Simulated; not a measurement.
# Ca2C2F12, a composed functional: a self-consistent calculation at fixed positions

Program: an electronic-structure code (development build), plane waves with its own PAW datasets. The cell is a known structure type with other elements put in, at an estimated volume. It was generated, and needn't be a real material.

## Input

Lengths are in Å, energies in eV and positions fractional. Keys for the starting density, mixing and convergence are left out.

```yaml
crystal:
  lattice:
    - [4.939773, 0.0, 0.0]
    - [0.0, 4.939773, 0.0]
    - [0.0, 0.0, 7.227896]
  atoms:
    - { symbol: Ca, position: [0.0, 0.0, 0.5] }
    - { symbol: Ca, position: [0.0, 0.0, 0.0] }
    - { symbol: C, position: [0.5, 0.5, 0.75] }
    - { symbol: C, position: [0.5, 0.5, 0.25] }
    - { symbol: F, position: [0.2103, 0.255, 0.3184] }
    - { symbol: F, position: [0.745, 0.2103, 0.8184] }
    - { symbol: F, position: [0.7897, 0.745, 0.3184] }
    - { symbol: F, position: [0.255, 0.7897, 0.8184] }
    - { symbol: F, position: [0.7897, 0.745, 0.6816] }
    - { symbol: F, position: [0.255, 0.7897, 0.1816] }
    - { symbol: F, position: [0.2103, 0.255, 0.6816] }
    - { symbol: F, position: [0.745, 0.2103, 0.1816] }
    - { symbol: F, position: [0.344, 0.6769, 0.5] }
    - { symbol: F, position: [0.3231, 0.344, 0.0] }
    - { symbol: F, position: [0.656, 0.3231, 0.5] }
    - { symbol: F, position: [0.6769, 0.656, 0.0] }
kpoints:
  mp_grid: { grid: [4, 4, 3], shift: [0.0, 0.0, 0.5] }
magnetization:
  spin_polarized: false
scf:
  occupations: { method: fermi_dirac }
  lower_state_search: "off"
hamiltonian:
  pseudopotentials: { kind: paw }
  xc: { exchange: { slater: 0.63, rpw86: 0.37 }, correlation: lyp }
basis:
  ecutwfc: 420
```

## Result

- Free energy: -13601.7111 eV per cell, -850.1069 eV per atom (its zero depends on the PAW datasets)
- Energy extrapolated to zero smearing: -13601.5583 eV per cell
- Valence electrons: 112
- k-points at the start of the run: 12
- Spin: not polarised

Electrons near each atom are the smooth valence density's integral over a sphere (radii in Å: Ca 1.40, C 1.06, F 0.96). The spheres may overlap, only waves up to 11 Å⁻¹ are summed, and the values aren't ionic charges.

| Atom | Electrons |
|---|---|
| Ca 1 | 8.88 |
| Ca 2 | 8.88 |
| C 3 | 2.71 |
| C 4 | 2.71 |
| F 5 | 6.56 |
| F 6 | 6.56 |
| F 7 | 6.56 |
| F 8 | 6.56 |
| F 9 | 6.56 |
| F 10 | 6.56 |
| F 11 | 6.56 |
| F 12 | 6.56 |
| F 13 | 6.51 |
| F 14 | 6.51 |
| F 15 | 6.51 |
| F 16 | 6.51 |

Long-wave Fourier components of the smooth valence density, as its integral over the cell times exp(-iG·r), in electrons:

| h k l | d, Å | Re | Im |
|---|---|---|---|
| 0 1 0 | 4.940 | 2.28 | 0.00 |
| 1 0 0 | 4.940 | 2.28 | 0.00 |
| 0 1 1 | 4.078 | 1.46 | 0.00 |
| 0 1 -1 | 4.078 | 1.46 | 0.00 |
| 1 0 1 | 4.078 | -1.46 | 0.00 |
| 1 0 -1 | 4.078 | -1.46 | 0.00 |
| 0 0 2 | 3.614 | 1.41 | 0.00 |
| 1 1 0 | 3.493 | 21.9 | 0.00 |
| 1 -1 0 | 3.493 | 21.9 | 0.00 |
| 1 1 1 | 3.145 | 1.47 | 0.00 |
| 1 1 -1 | 3.145 | 1.47 | 0.00 |
| 1 -1 1 | 3.145 | -1.47 | 0.00 |
| 1 -1 -1 | 3.145 | -1.47 | 0.00 |
| 0 1 2 | 2.917 | 0.88 | 0.00 |

This state isn't known to be the ground state.
